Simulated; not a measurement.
# Mo3, HSE06: a self-consistent calculation at fixed positions

Program: an electronic-structure code (development build), plane waves with its own PAW datasets. The cell is a crystal's, with a point defect. It was generated, and needn't be a real material.

## Input

Lengths are in Å, energies in eV and positions fractional. Keys for the starting density, mixing and convergence are left out.

```yaml
crystal:
  lattice:
    - [-1.448543, 1.542021, 4.791932]
    - [3.208455, -0.01673, 3.303988]
    - [-0.015435, 3.072493, -0.001295]
  atoms:
    - { symbol: Mo, position: [0.008094, 0.972788, 0.985625] }
    - { symbol: Mo, position: [0.995528, 0.486457, 0.404725] }
    - { symbol: Mo, position: [0.517945, 0.236116, 0.735124] }
kpoints:
  mp_grid: { grid: [3, 3, 4], shift: [0, 0, 0] }
magnetization:
  spin_polarized: false
scf:
  occupations: { method: fermi_dirac }
hamiltonian:
  pseudopotentials: { kind: paw }
  xc: hse06
basis:
  ecutwfc: 420
```

## Result

The hybrid ran on the mesh above. Its free energy and density were then corrected to a 4×5×6 mesh, by adding the change that a PBE run showed between the two meshes.

- Free energy: -14869.7751 eV per cell, -4956.5917 eV per atom (its zero depends on the PAW datasets)
- Valence electrons: 42
- k-points at the start of the run: 19
- Spin: not polarised

Electrons near each atom are the smooth valence density's integral over a sphere (radii in Å: Mo 1.40). The spheres may overlap, only waves up to 11 Å⁻¹ are summed, and the values aren't ionic charges.

| Atom | Electrons |
|---|---|
| Mo 1 | 12.69 |
| Mo 2 | 12.63 |
| Mo 3 | 12.51 |

Long-wave Fourier components of the smooth valence density, as its integral over the cell times exp(-iG·r), in electrons:

| h k l | d, Å | Re | Im |
|---|---|---|---|
| 1 0 0 | 4.372 | 10.4 | 0.95 |
| 1 1 0 | 4.125 | 0.24 | 10.1 |
| 0 1 0 | 4.024 | 0.76 | -8.94 |
| 1 0 1 | 2.905 | 1.24 | -11.4 |
| 0 0 1 | 2.893 | 0.65 | 3.63 |
| 0 1 -1 | 2.564 | 5.43 | -2.56 |
| 1 1 1 | 2.546 | 4.55 | 4.99 |
| 2 1 0 | 2.497 | -0.80 | -6.19 |
| 1 -1 0 | 2.430 | -1.29 | -6.39 |
| 1 2 0 | 2.302 | 16.0 | 2.97 |
| 1 1 -1 | 2.223 | 14.8 | -2.84 |
| 2 1 1 | 2.222 | 14.2 | 4.12 |
| 1 -1 1 | 2.201 | 14.5 | 1.47 |
| 2 0 0 | 2.186 | 14.8 | -1.32 |

This state isn't known to be the ground state.
